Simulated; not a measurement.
# Ni2Na4O4, PBE: a self-consistent calculation at fixed positions

Program: an electronic-structure code (development build), plane waves with its own PAW datasets. The cell matches entry 1528248 of the Crystallography Open Database, at 1.042 times its volume per atom.

## Input

Lengths are in Å, energies in eV and positions fractional. Keys for the starting density, mixing and convergence are left out.

```yaml
crystal:
  lattice:
    - [2.859329, 0.0, 0.0]
    - [1.429664, -5.140708, 0.0]
    - [0.0, 0.0, -8.395477]
  atoms:
    - { symbol: Ni, position: [0.1219, 0.7562, 0.0] }
    - { symbol: Ni, position: [0.8781, 0.2438, 0.5] }
    - { symbol: Na, position: [0.3944, 0.2112, 0.1526] }
    - { symbol: Na, position: [0.6056, 0.7888, 0.6526] }
    - { symbol: Na, position: [0.1479, 0.7042, 0.3306] }
    - { symbol: Na, position: [0.8521, 0.2958, 0.8306] }
    - { symbol: O, position: [0.4799, 0.0402, 0.4099] }
    - { symbol: O, position: [0.5201, 0.9598, 0.9099] }
    - { symbol: O, position: [0.2795, 0.441, 0.5922] }
    - { symbol: O, position: [0.7205, 0.559, 0.0922] }
kpoints:
  mp_grid: { grid: [6, 4, 2], shift: [0.0, 0.0, 0.5] }
magnetization:
  spin_polarized: false
scf:
  occupations: { method: fermi_dirac }
  lower_state_search: "off"
hamiltonian:
  pseudopotentials: { kind: paw }
  xc: pbe
basis:
  ecutwfc: 420
```

## Result

- Free energy: -19896.7715 eV per cell, -1989.6772 eV per atom (its zero depends on the PAW datasets)
- Energy extrapolated to zero smearing: -19896.7633 eV per cell
- Valence electrons: 96
- k-points at the start of the run: 14
- Spin: not polarised

Electrons near each atom are the smooth valence density's integral over a sphere (radii in Å: Ni 1.38, Na 1.40, O 0.95). The spheres may overlap, only waves up to 11 Å⁻¹ are summed, and the values aren't ionic charges.

| Atom | Electrons |
|---|---|
| Ni 1 | 18.26 |
| Ni 2 | 18.26 |
| Na 3 | 8.46 |
| Na 4 | 8.46 |
| Na 5 | 8.40 |
| Na 6 | 8.40 |
| O 7 | 5.64 |
| O 8 | 5.64 |
| O 9 | 5.64 |
| O 10 | 5.64 |

Long-wave Fourier components of the smooth valence density, as its integral over the cell times exp(-iG·r), in electrons:

| h k l | d, Å | Re | Im |
|---|---|---|---|
| 0 1 0 | 5.141 | 1.01 | 0.00 |
| 0 1 1 | 4.384 | 1.38 | 21.0 |
| 0 1 -1 | 4.384 | -1.38 | 21.0 |
| 0 0 2 | 4.198 | 26.4 | -1.49 |
| 0 1 2 | 3.251 | 2.38 | 9.94 |
| 0 1 -2 | 3.251 | 2.38 | -9.94 |
| 1 1 0 | 2.755 | 6.29 | 0.00 |
| 1 0 0 | 2.755 | 6.29 | 0.00 |
| 1 1 1 | 2.618 | 11.2 | 9.58 |
| 1 1 -1 | 2.618 | -11.2 | 9.58 |
| 1 0 1 | 2.618 | -11.2 | -9.58 |
| 1 0 -1 | 2.618 | 11.2 | -9.58 |
| 0 2 0 | 2.570 | -33.3 | 0.00 |
| 0 1 3 | 2.458 | -2.88 | 46.3 |

This state isn't known to be the ground state.
